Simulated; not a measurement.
# Ge2Ru2Ho, PBE: a self-consistent calculation at fixed positions

Program: an electronic-structure code (development build), plane waves with its own PAW datasets. The cell is a known structure type with other elements put in, then strained and with its atoms displaced. It was generated, and needn't be a real material.

## Input

Lengths are in Å, energies in eV and positions fractional. Keys for the starting density, mixing and convergence are left out.

```yaml
crystal:
  lattice:
    - [0.012119, 4.274842, 0.022708]
    - [4.21022, 0.012119, 0.000641]
    - [2.110425, 2.117107, -4.972608]
  atoms:
    - { symbol: Ge, position: [0.397879, 0.360492, 0.229564] }
    - { symbol: Ge, position: [0.6225, 0.619902, 0.765254] }
    - { symbol: Ru, position: [0.720144, 0.248823, 0.49895] }
    - { symbol: Ru, position: [0.256868, 0.717259, 0.511857] }
    - { symbol: Ho, position: [0.020849, 0.994011, 0.004858] }
kpoints:
  mp_grid: { grid: [5, 5, 4], shift: [0.5, 0.5, 0.5] }
magnetization:
  spin_polarized: false
scf:
  occupations: { method: fermi_dirac }
  lower_state_search: "off"
hamiltonian:
  pseudopotentials: { kind: paw }
  xc: pbe
basis:
  ecutwfc: 420
```

## Result

- Free energy: -31666.6878 eV per cell, -6333.3376 eV per atom (its zero depends on the PAW datasets)
- Energy extrapolated to zero smearing: -31666.2985 eV per cell
- Valence electrons: 81
- k-points at the start of the run: 50
- Spin: not polarised

Electrons near each atom are the smooth valence density's integral over a sphere (radii in Å: Ge 1.40, Ru 1.40, Ho 1.40). The spheres may overlap, only waves up to 11 Å⁻¹ are summed, and the values aren't ionic charges.

| Atom | Electrons |
|---|---|
| Ge 1 | 13.44 |
| Ge 2 | 13.47 |
| Ru 3 | 15.26 |
| Ru 4 | 15.25 |
| Ho 5 | 18.91 |

Long-wave Fourier components of the smooth valence density, as the integral over the cell of the density times exp(-iG·r), in electrons:

| h k l | d, Å | Re | Im |
|---|---|---|---|
| 0 0 1 | 4.984 | -6.34 | 0.41 |
| 1 0 0 | 3.944 | -3.79 | -1.21 |
| 1 0 1 | 3.914 | 3.22 | -1.65 |
| 0 1 0 | 3.879 | -1.62 | -0.59 |
| 0 1 1 | 3.878 | -0.42 | -1.16 |
| 1 1 1 | 3.008 | 13.7 | -4.24 |
| 1 -1 0 | 2.991 | 13.6 | -4.05 |
| 1 0 -1 | 2.637 | 23.5 | -1.90 |
| 1 0 2 | 2.610 | 19.3 | -2.69 |
| 0 1 -1 | 2.609 | 26.0 | 1.68 |
| 0 1 2 | 2.608 | 20.8 | 0.54 |
| 1 1 0 | 2.584 | 29.2 | 1.82 |
| 1 -1 -1 | 2.573 | 32.0 | -2.21 |
| 1 1 2 | 2.567 | 31.1 | 0.06 |

This state isn't known to be the ground state. Spin polarisation was switched off, and a magnetic state may lie much lower.
